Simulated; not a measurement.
# Ga4CaBaO8, PBE: a self-consistent calculation at fixed positions

Program: an electronic-structure code (development build), plane waves with its own PAW datasets. The cell is strained, with displaced atoms. It was generated, and needn't be a real material.

## Input

Lengths are in Å, energies in eV and positions fractional. Keys for the starting density, mixing and convergence are left out.

```yaml
crystal:
  lattice:
    - [-0.154241, -0.163151, 5.179614]
    - [3.958323, -4.557645, 2.612025]
    - [4.254566, 4.684922, -2.858688]
  atoms:
    - { symbol: Ga, position: [0.612804, 0.144142, 0.462343] }
    - { symbol: Ga, position: [0.287611, 0.915703, 0.547683] }
    - { symbol: Ga, position: [0.615262, 0.561595, 0.894495] }
    - { symbol: Ga, position: [0.322014, 0.459735, 0.1378] }
    - { symbol: Ca, position: [0.923479, 0.519131, 0.504877] }
    - { symbol: Ba, position: [0.018807, 0.990637, 0.991202] }
    - { symbol: O, position: [0.313935, 0.102558, 0.483132] }
    - { symbol: O, position: [0.892934, 0.854564, 0.494131] }
    - { symbol: O, position: [0.283272, 0.515535, 0.879688] }
    - { symbol: O, position: [0.940356, 0.452564, 0.117952] }
    - { symbol: O, position: [0.394102, 0.651593, 0.310896] }
    - { symbol: O, position: [0.74106, 0.341822, 0.661717] }
    - { symbol: O, position: [0.581202, 0.149559, 0.169182] }
    - { symbol: O, position: [0.551345, 0.80868, 0.814906] }
kpoints:
  mp_grid: { grid: [4, 3, 3], shift: [0.5, 0.0, 0.5] }
magnetization:
  spin_polarized: false
scf:
  occupations: { method: fermi_dirac }
  lower_state_search: "off"
hamiltonian:
  pseudopotentials: { kind: paw }
  xc: pbe
basis:
  ecutwfc: 420
```

## Result

- Free energy: -27443.4796 eV per cell, -1960.2485 eV per atom (its zero depends on the PAW datasets)
- Energy extrapolated to zero smearing: -27443.4796 eV per cell
- Valence electrons: 120
- k-points at the start of the run: 18
- Spin: not polarised

Electrons near each atom are the smooth valence density's integral over a sphere (radii in Å: Ga 1.40, Ca 1.40, Ba 1.40, O 0.95). The spheres may overlap, only waves up to 11 Å⁻¹ are summed, and the values aren't ionic charges.

| Atom | Electrons |
|---|---|
| Ga 1 | 13.73 |
| Ga 2 | 14.03 |
| Ga 3 | 13.83 |
| Ga 4 | 14.28 |
| Ca 5 | 8.57 |
| Ba 6 | 7.33 |
| O 7 | 6.10 |
| O 8 | 5.69 |
| O 9 | 5.77 |
| O 10 | 5.78 |
| O 11 | 5.95 |
| O 12 | 5.76 |
| O 13 | 5.63 |
| O 14 | 5.80 |

Long-wave Fourier components of the smooth valence density, as the integral over the cell of the density times exp(-iG·r), in electrons:

| h k l | d, Å | Re | Im |
|---|---|---|---|
| 0 0 1 | 6.168 | -9.69 | -1.33 |
| 0 1 0 | 5.996 | -9.84 | 0.20 |
| 1 1 -1 | 4.612 | -11.8 | -0.91 |
| 0 1 -1 | 4.532 | -16.5 | 0.96 |
| 1 0 -1 | 4.490 | 7.77 | -1.48 |
| 1 0 0 | 4.372 | -19.1 | -1.61 |
| 1 1 0 | 4.260 | 7.51 | -0.05 |
| 0 1 1 | 4.100 | -36.1 | 4.09 |
| 1 1 -2 | 3.307 | -11.5 | -4.19 |
| 1 0 -2 | 3.171 | 17.6 | 11.6 |
| 1 2 -1 | 3.162 | -10.2 | 1.94 |
| 1 -1 0 | 3.084 | -8.85 | -5.10 |
| 0 0 2 | 3.084 | 24.4 | -1.24 |
| 1 0 1 | 3.049 | -10.2 | -2.04 |

This state isn't known to be the ground state.
